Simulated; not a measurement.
# Be4Y2N4, r2SCAN: a self-consistent calculation at fixed positions

Program: an electronic-structure code (development build), plane waves with its own PAW datasets. The cell is a known structure type with other elements put in, then strained and with its atoms displaced. It was generated, and needn't be a real material.

## Input

Lengths are in Å, energies in eV and positions fractional. Keys for the starting density, mixing and convergence are left out.

```yaml
crystal:
  lattice:
    - [-2.821612, 2.664057, 3.766168]
    - [2.690942, -2.637288, 3.648967]
    - [2.886723, 2.702399, -3.746241]
  atoms:
    - { symbol: Be, position: [0.824696, 0.340566, 0.229716] }
    - { symbol: Be, position: [0.380092, 0.11223, 0.491278] }
    - { symbol: Be, position: [0.140461, 0.648486, 0.767075] }
    - { symbol: Be, position: [0.638528, 0.827144, 0.489377] }
    - { symbol: "Y", position: [0.23389, 0.28261, 0.96855] }
    - { symbol: "Y", position: [0.770621, 0.738334, 0.982922] }
    - { symbol: "N", position: [0.356001, 0.838933, 0.159915] }
    - { symbol: "N", position: [0.881624, 0.716497, 0.520716] }
    - { symbol: "N", position: [0.653958, 0.171059, 0.84737] }
    - { symbol: "N", position: [0.15567, 0.289935, 0.490281] }
kpoints:
  mp_grid: { grid: [4, 4, 5], shift: [0.0, 0.0, 0.0] }
magnetization:
  spin_polarized: false
scf:
  occupations: { method: tetrahedron }
  lower_state_search: "off"
hamiltonian:
  pseudopotentials: { kind: paw }
  xc: r2scan
basis:
  ecutwfc: 500
```

## Result

- Free energy: -9641.8425 eV per cell, -964.1843 eV per atom (its zero depends on the PAW datasets)
- Valence electrons: 50
- k-points at the start of the run: 42
- Spin: not polarised

Electrons near each atom are the smooth valence density's integral over a sphere (radii in Å: Be 1.31, Y 1.40, N 1.02). The spheres may overlap, only waves up to 11 Å⁻¹ are summed, and the values aren't ionic charges.

| Atom | Electrons |
|---|---|
| Be 1 | 3.77 |
| Be 2 | 4.29 |
| Be 3 | 4.12 |
| Be 4 | 4.11 |
| Y 5 | 8.92 |
| Y 6 | 8.86 |
| N 7 | 5.12 |
| N 8 | 5.21 |
| N 9 | 5.10 |
| N 10 | 5.05 |

Long-wave Fourier components of the smooth valence density, as its integral over the cell times exp(-iG·r), in electrons:

| h k l | d, Å | Re | Im |
|---|---|---|---|
| 1 0 -1 | 4.532 | -1.18 | -0.18 |
| 0 1 0 | 4.381 | 0.41 | 0.24 |
| 1 0 0 | 4.362 | 1.86 | -0.33 |
| 0 1 -1 | 4.330 | -3.37 | 0.53 |
| 0 0 1 | 3.913 | 7.96 | 2.18 |
| 1 -1 0 | 3.820 | 7.89 | 0.03 |
| 1 1 -1 | 3.706 | 6.27 | 2.35 |
| 1 -1 -1 | 2.787 | 0.22 | -0.70 |
| 1 1 -2 | 2.716 | -11.2 | 3.83 |
| 2 0 -1 | 2.700 | -14.4 | 1.33 |
| 1 -1 1 | 2.683 | 2.04 | 2.23 |
| 1 1 0 | 2.666 | -12.7 | 1.31 |
| 0 2 -1 | 2.621 | -9.52 | 2.65 |
| 1 0 -2 | 2.387 | 7.52 | -0.05 |

This state isn't known to be the ground state.
